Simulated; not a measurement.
# Zn2Al4O8, r2SCAN: a self-consistent calculation at fixed positions

Program: an electronic-structure code (development build), plane waves with its own PAW datasets. The cell matches entry 9006207 of the Crystallography Open Database, at 1.034 times its volume per atom.

## Input

Lengths are in Å, energies in eV and positions fractional. Keys for the starting density, mixing and convergence are left out.

```yaml
crystal:
  lattice:
    - [0.0, 4.08901376, 4.08901376]
    - [4.08901376, 0.0, 4.08901376]
    - [4.08901376, 4.08901376, 0.0]
  atoms:
    - { symbol: Zn, position: [0.125, 0.125, 0.125] }
    - { symbol: Zn, position: [0.875, 0.875, 0.875] }
    - { symbol: Al, position: [0.5, 0.5, 0.5] }
    - { symbol: Al, position: [0.0, 0.5, 0.5] }
    - { symbol: Al, position: [0.5, 0.5, 0.0] }
    - { symbol: Al, position: [0.5, 0.0, 0.5] }
    - { symbol: O, position: [0.2642, 0.2642, 0.2642] }
    - { symbol: O, position: [0.2926, 0.7358, 0.7358] }
    - { symbol: O, position: [0.2642, 0.2642, 0.7074] }
    - { symbol: O, position: [0.7358, 0.2926, 0.7358] }
    - { symbol: O, position: [0.7074, 0.2642, 0.2642] }
    - { symbol: O, position: [0.7358, 0.7358, 0.7358] }
    - { symbol: O, position: [0.2642, 0.7074, 0.2642] }
    - { symbol: O, position: [0.7358, 0.7358, 0.2926] }
kpoints:
  mp_grid: { grid: [4, 4, 4], shift: [0.0, 0.0, 0.0] }
magnetization:
  spin_polarized: false
scf:
  occupations: { method: fermi_dirac }
  lower_state_search: "off"
hamiltonian:
  pseudopotentials: { kind: paw }
  xc: r2scan
basis:
  ecutwfc: 500
```

## Result

- Free energy: -13381.2870 eV per cell, -955.8062 eV per atom (its zero depends on the PAW datasets)
- Energy extrapolated to zero smearing: -13381.2870 eV per cell
- Valence electrons: 84
- k-points at the start of the run: 8
- Spin: not polarised

Electrons near each atom are the smooth valence density's integral over a sphere (radii in Å: Zn 1.40, Al 1.40, O 0.95). The spheres may overlap, only waves up to 11 Å⁻¹ are summed, and the values aren't ionic charges.

| Atom | Electrons |
|---|---|
| Zn 1 | 11.79 |
| Zn 2 | 11.79 |
| Al 3 | 3.60 |
| Al 4 | 3.60 |
| Al 5 | 3.60 |
| Al 6 | 3.60 |
| O 7 | 5.88 |
| O 8 | 5.88 |
| O 9 | 5.88 |
| O 10 | 5.88 |
| O 11 | 5.88 |
| O 12 | 5.88 |
| O 13 | 5.88 |
| O 14 | 5.88 |

Long-wave Fourier components of the smooth valence density, as its integral over the cell times exp(-iG·r), in electrons:

| h k l | d, Å | Re | Im |
|---|---|---|---|
| 0 0 1 | 4.722 | 5.62 | 0.00 |
| 0 1 0 | 4.722 | 5.62 | 0.00 |
| 1 0 0 | 4.722 | 5.62 | 0.00 |
| 1 1 1 | 4.722 | -5.62 | 0.00 |
| 1 2 1 | 2.891 | -17.6 | 0.00 |
| 2 1 1 | 2.891 | -17.6 | 0.00 |
| 0 1 -1 | 2.891 | 17.6 | 0.00 |
| 1 0 -1 | 2.891 | 17.6 | 0.00 |
| 1 1 2 | 2.891 | -17.6 | 0.00 |
| 1 -1 0 | 2.891 | 17.6 | 0.00 |
| 0 1 2 | 2.466 | -9.42 | 0.00 |
| 0 2 1 | 2.466 | -9.42 | 0.00 |
| 1 0 2 | 2.466 | -9.42 | 0.00 |
| 1 1 -1 | 2.466 | 9.42 | 0.00 |

This state isn't known to be the ground state.
